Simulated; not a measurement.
# Au4Ba2P8, a composed functional: a self-consistent calculation at fixed positions

Program: an electronic-structure code (development build), plane waves with its own PAW datasets. The cell is a slab in vacuum. It was generated, and needn't be a real material.

## Input

Lengths are in Å, energies in eV and positions fractional. Keys for the starting density, mixing and convergence are left out.

```yaml
crystal:
  lattice:
    - [5.410025, 0.0, 0.0]
    - [2.343687, -11.159677, 0.0]
    - [0.0, 0.0, 21.04053329]
  atoms:
    - { symbol: Au, position: [0.566045, 0.36172, 0.55232658] }
    - { symbol: Au, position: [0.969925, 0.08693, 0.40398216] }
    - { symbol: Au, position: [0.051759, 0.456833, 0.57972094] }
    - { symbol: Au, position: [0.199513, 0.887395, 0.48130315] }
    - { symbol: Ba, position: [0.461524, 0.66118, 0.59283996] }
    - { symbol: Ba, position: [0.103304, 0.195976, 0.54851828] }
    - { symbol: P, position: [0.181004, 0.386823, 0.42843214] }
    - { symbol: P, position: [0.547411, 0.391952, 0.46177147] }
    - { symbol: P, position: [0.591557, 0.069227, 0.44398882] }
    - { symbol: P, position: [0.738382, 0.992481, 0.59601784] }
    - { symbol: P, position: [0.070119, 0.531957, 0.45895212] }
    - { symbol: P, position: [0.624453, 0.570778, 0.42933245] }
    - { symbol: P, position: [0.58562, 0.867691, 0.44449223] }
    - { symbol: P, position: [0.894204, 0.831858, 0.53504073] }
kpoints:
  mp_grid: { grid: [4, 2, 1], shift: [0.5, 0.5, 0.0] }
magnetization:
  spin_polarized: false
scf:
  occupations: { method: fermi_dirac }
  lower_state_search: "off"
hamiltonian:
  pseudopotentials: { kind: paw }
  xc: { exchange: r2scan, correlation: pbe }
efield:
  axis: 3
  dipole_correction: true
  amplitude: -0.259
basis:
  ecutwfc: 500
```

## Result

- Free energy: -70641.5953 eV per cell, -5045.8282 eV per atom (its zero depends on the PAW datasets)
- Energy extrapolated to zero smearing: -70641.4789 eV per cell
- Valence electrons: 136
- k-points at the start of the run: 4
- Spin: not polarised

Electrons near each atom are the smooth valence density's integral over a sphere (radii in Å: Au 1.40, Ba 1.40, P 1.39). The spheres may overlap, only waves up to 11 Å⁻¹ are summed, and the values aren't ionic charges.

| Atom | Electrons |
|---|---|
| Au 1 | 18.28 |
| Au 2 | 17.83 |
| Au 3 | 17.85 |
| Au 4 | 18.19 |
| Ba 5 | 7.29 |
| Ba 6 | 7.35 |
| P 7 | 5.28 |
| P 8 | 5.84 |
| P 9 | 4.47 |
| P 10 | 4.24 |
| P 11 | 5.06 |
| P 12 | 4.31 |
| P 13 | 4.67 |
| P 14 | 4.78 |

Long-wave Fourier components of the smooth valence density, as its integral over the cell times exp(-iG·r), in electrons:

| h k l | d, Å | Re | Im |
|---|---|---|---|
| 0 0 1 | 21.041 | -122 | 4.33 |
| 0 1 0 | 11.160 | -3.11 | -14.6 |
| 0 0 2 | 10.520 | 86.0 | -7.42 |
| 0 1 1 | 9.859 | 2.81 | -5.76 |
| 0 1 -1 | 9.859 | 2.83 | 30.6 |
| 0 1 2 | 7.655 | -3.66 | 24.4 |
| 0 1 -2 | 7.655 | 0.26 | -37.3 |
| 0 0 3 | 7.013 | -40.7 | 8.75 |
| 0 1 3 | 5.938 | 5.78 | -36.1 |
| 0 1 -3 | 5.938 | -7.33 | 33.0 |
| 0 2 0 | 5.580 | 24.3 | 23.3 |
| 0 2 1 | 5.393 | -31.4 | -27.1 |
| 0 2 -1 | 5.393 | -9.74 | -21.6 |
| 1 0 0 | 5.295 | 15.6 | -7.86 |

This state isn't known to be the ground state.
